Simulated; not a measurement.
# K2O4Pr2, r2SCAN: a self-consistent calculation at fixed positions

Program: an electronic-structure code (development build), plane waves with its own PAW datasets. The cell is a known structure type with other elements put in, at an estimated volume. It was generated, and needn't be a real material.

## Input

Lengths are in Å, energies in eV and positions fractional. Keys for the starting density, mixing and convergence are left out.

```yaml
crystal:
  lattice:
    - [3.552172, 0.0, 0.0]
    - [-3.552172, 6.152548, 0.0]
    - [0.0, -2.050846, 6.413929]
  atoms:
    - { symbol: K, position: [0.0, 0.0, 0.0] }
    - { symbol: K, position: [0.0, 0.5, 0.0] }
    - { symbol: O, position: [0.24, 0.24, 0.72] }
    - { symbol: O, position: [0.24, 0.74, 0.72] }
    - { symbol: O, position: [0.76, 0.26, 0.28] }
    - { symbol: O, position: [0.76, 0.76, 0.28] }
    - { symbol: Pr, position: [0.5, 0.0, 0.5], spin: 2.0 }
    - { symbol: Pr, position: [0.5, 0.5, 0.5], spin: 2.0 }
kpoints:
  mp_grid: { grid: [6, 3, 3], shift: [0.0, 0.5, 0.5] }
magnetization:
  spin_polarized: true
scf:
  occupations: { method: gaussian, width: 0.1099 }
hamiltonian:
  pseudopotentials: { kind: paw }
  xc: r2scan
basis:
  ecutwfc: 500
```

## Result

- Free energy: -19268.4516 eV per cell, -2408.5564 eV per atom (its zero depends on the PAW datasets)
- Energy extrapolated to zero smearing: -19268.4516 eV per cell
- Valence electrons: 68
- k-points at the start of the run: 28 (the crystal's symmetry wasn't imposed)
- Spin: collinear
- Total spin moment of the cell: about 4.0 μB

Electrons near each atom are the smooth valence density's integral over a sphere (radii in Å: K 1.40, O 0.95, Pr 1.40). The spheres may overlap, only waves up to 11 Å⁻¹ are summed, and the values aren't ionic charges. The spin moments are the program's own, from other spheres that don't overlap.

| Atom | Electrons | Spin moment, μB |
|---|---|---|
| K 1 | 7.91 | 0.00 |
| K 2 | 7.91 | 0.00 |
| O 3 | 5.64 | -0.04 |
| O 4 | 5.64 | -0.04 |
| O 5 | 5.64 | -0.04 |
| O 6 | 5.64 | -0.04 |
| Pr 7 | 10.41 | 1.95 |
| Pr 8 | 10.41 | 1.95 |

Long-wave Fourier components of the smooth valence density, as its integral over the cell times exp(-iG·r), in electrons:

| h k l | d, Å | Re | Im |
|---|---|---|---|
| 0 0 1 | 6.414 | -9.82 | 0.00 |
| 0 0 2 | 3.207 | 5.17 | 0.00 |
| 0 2 0 | 2.930 | 2.88 | 0.00 |
| 1 0 -1 | 2.930 | 2.91 | 0.00 |
| 1 -2 1 | 2.930 | 2.91 | 0.00 |
| 0 2 -2 | 2.592 | 33.7 | 0.00 |
| 1 0 1 | 2.592 | 33.7 | 0.00 |
| 1 -2 -1 | 2.592 | 33.7 | 0.00 |
| 0 2 1 | 2.403 | 4.86 | 0.00 |
| 1 0 -2 | 2.403 | 4.82 | 0.00 |
| 1 -2 2 | 2.403 | 4.82 | 0.00 |
| 1 1 -1 | 2.309 | -0.04 | 0.00 |
| 1 -3 1 | 2.309 | 0.04 | 0.00 |
| 0 0 3 | 2.138 | 7.77 | 0.00 |

This state isn't known to be the ground state. An open f shell has many self-consistent states, and a run often ends in a higher one.
